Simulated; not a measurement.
# In4O6Co2PrSi2, PBE: a self-consistent calculation at fixed positions

Program: an electronic-structure code (development build), plane waves with its own PAW datasets. The cell is a stack of two films. It was generated, and needn't be a real material.

## Input

Lengths are in Å, energies in eV and positions fractional. Keys for the starting density, mixing and convergence are left out.

```yaml
crystal:
  lattice:
    - [5.78156, 0.087221, -0.032639]
    - [0.083333, 5.411964, 0.067807]
    - [-0.040834, 0.08879, 7.453823]
  atoms:
    - { symbol: In, position: [0.51868, 0.86054, 0.161096] }
    - { symbol: In, position: [0.04474, 0.859091, 0.387385] }
    - { symbol: In, position: [0.55093, 0.337675, 0.369813] }
    - { symbol: In, position: [0.997422, 0.356767, 0.142007] }
    - { symbol: O, position: [0.129982, 0.992713, 0.109084] }
    - { symbol: O, position: [0.432898, 0.995455, 0.448361] }
    - { symbol: O, position: [0.278043, 0.543546, 0.269017] }
    - { symbol: O, position: [0.905884, 0.185511, 0.430283] }
    - { symbol: O, position: [0.642867, 0.194537, 0.097748] }
    - { symbol: O, position: [0.774504, 0.646341, 0.282904] }
    - { symbol: Co, position: [0.537171, 0.416303, 0.796432] }
    - { symbol: Co, position: [0.04735, 0.391034, 0.776043] }
    - { symbol: Pr, position: [0.304878, 0.898627, 0.799923] }
    - { symbol: Si, position: [0.792669, 0.093467, 0.702113] }
    - { symbol: Si, position: [0.818477, 0.743466, 0.895811] }
kpoints:
  mp_grid: { grid: [3, 4, 3], shift: [0.5, 0.5, 0.0] }
magnetization:
  spin_polarized: false
scf:
  occupations: { method: fermi_dirac }
  lower_state_search: "off"
hamiltonian:
  pseudopotentials: { kind: paw }
  xc: pbe
basis:
  ecutwfc: 420
```

## Result

- Free energy: -44248.4567 eV per cell, -2949.8971 eV per atom (its zero depends on the PAW datasets)
- Energy extrapolated to zero smearing: -44248.1544 eV per cell
- Valence electrons: 143
- k-points at the start of the run: 18
- Spin: not polarised

Electrons near each atom are the smooth valence density's integral over a sphere (radii in Å: In 1.40, O 0.95, Co 1.39, Pr 1.40, Si 1.40). The spheres may overlap, only waves up to 11 Å⁻¹ are summed, and the values aren't ionic charges.

| Atom | Electrons |
|---|---|
| In 1 | 11.77 |
| In 2 | 11.67 |
| In 3 | 11.70 |
| In 4 | 11.53 |
| O 5 | 5.61 |
| O 6 | 5.58 |
| O 7 | 5.66 |
| O 8 | 5.68 |
| O 9 | 5.63 |
| O 10 | 5.71 |
| Co 11 | 16.34 |
| Co 12 | 16.46 |
| Pr 13 | 10.43 |
| Si 14 | 3.39 |
| Si 15 | 3.31 |

Long-wave Fourier components of the smooth valence density, as its integral over the cell times exp(-iG·r), in electrons:

| h k l | d, Å | Re | Im |
|---|---|---|---|
| 0 0 1 | 7.452 | 5.61 | -10.6 |
| 1 0 0 | 5.779 | -1.81 | -2.08 |
| 0 1 0 | 5.409 | -7.56 | -15.5 |
| 1 0 -1 | 4.593 | -8.56 | -0.50 |
| 1 0 1 | 4.541 | 6.14 | -1.91 |
| 0 1 1 | 4.430 | 5.55 | -16.4 |
| 0 1 -1 | 4.327 | -17.0 | 13.3 |
| 1 1 0 | 4.011 | 8.35 | -11.3 |
| 1 -1 0 | 3.890 | -12.0 | -4.82 |
| 0 0 2 | 3.726 | -36.0 | 18.5 |
| 1 1 1 | 3.547 | -5.85 | -11.0 |
| 1 1 -1 | 3.517 | -13.2 | -11.3 |
| 1 -1 -1 | 3.485 | -5.58 | 8.76 |
| 1 -1 1 | 3.413 | -5.40 | 11.1 |

This state isn't known to be the ground state.
